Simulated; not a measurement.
# Mg2Na2Sb2, r2SCAN: a self-consistent calculation at fixed positions

Program: an electronic-structure code (development build), plane waves with its own PAW datasets. The cell is strained, with displaced atoms. It was generated, and needn't be a real material.

## Input

Lengths are in Å, energies in eV and positions fractional. Keys for the starting density, mixing and convergence are left out.

```yaml
crystal:
  lattice:
    - [4.617607, -0.069323, -0.015815]
    - [-0.069323, 4.634912, -0.003467]
    - [-0.025968, -0.005693, 7.188074]
  atoms:
    - { symbol: Mg, position: [0.011648, 0.96793, 0.99841] }
    - { symbol: Mg, position: [0.455755, 0.559666, 0.01625] }
    - { symbol: Na, position: [0.475853, 0.036963, 0.657503] }
    - { symbol: Na, position: [0.078622, 0.487898, 0.346397] }
    - { symbol: Sb, position: [0.450857, 0.057429, 0.255757] }
    - { symbol: Sb, position: [0.011231, 0.502199, 0.72701] }
kpoints:
  mp_grid: { grid: [4, 4, 3], shift: [0.5, 0.5, 0.5] }
magnetization:
  spin_polarized: false
scf:
  occupations: { method: fermi_dirac }
  lower_state_search: "off"
hamiltonian:
  pseudopotentials: { kind: paw }
  xc: r2scan
basis:
  ecutwfc: 500
```

## Result

- Free energy: -19831.0006 eV per cell, -3305.1668 eV per atom (its zero depends on the PAW datasets)
- Energy extrapolated to zero smearing: -19831.0004 eV per cell
- Valence electrons: 68
- k-points at the start of the run: 24
- Spin: not polarised

Electrons near each atom are the smooth valence density's integral over a sphere (radii in Å: Mg 1.40, Na 1.40, Sb 1.40). The spheres may overlap, only waves up to 11 Å⁻¹ are summed, and the values aren't ionic charges.

| Atom | Electrons |
|---|---|
| Mg 1 | 8.89 |
| Mg 2 | 8.89 |
| Na 3 | 8.29 |
| Na 4 | 8.39 |
| Sb 5 | 13.28 |
| Sb 6 | 13.20 |

Long-wave Fourier components of the smooth valence density, as the integral over the cell of the density times exp(-iG·r), in electrons:

| h k l | d, Å | Re | Im |
|---|---|---|---|
| 0 0 1 | 7.188 | 6.49 | -0.82 |
| 0 1 0 | 4.633 | -0.51 | -1.65 |
| 1 0 0 | 4.616 | 0.00 | -12.1 |
| 0 1 -1 | 3.897 | 4.60 | 13.9 |
| 1 0 -1 | 3.897 | 4.13 | -10.5 |
| 0 1 1 | 3.891 | -0.92 | -2.41 |
| 1 0 1 | 3.872 | -5.22 | 10.5 |
| 0 0 2 | 3.594 | -10.3 | -3.45 |
| 1 -1 0 | 3.320 | -16.5 | -1.84 |
| 1 1 0 | 3.222 | -17.4 | 4.84 |
| 1 -1 -1 | 3.019 | 21.0 | 4.70 |
| 1 -1 1 | 3.010 | 19.9 | -1.07 |
| 1 1 -1 | 2.947 | 21.1 | -0.66 |
| 1 1 1 | 2.934 | 23.8 | -2.77 |

This state isn't known to be the ground state.
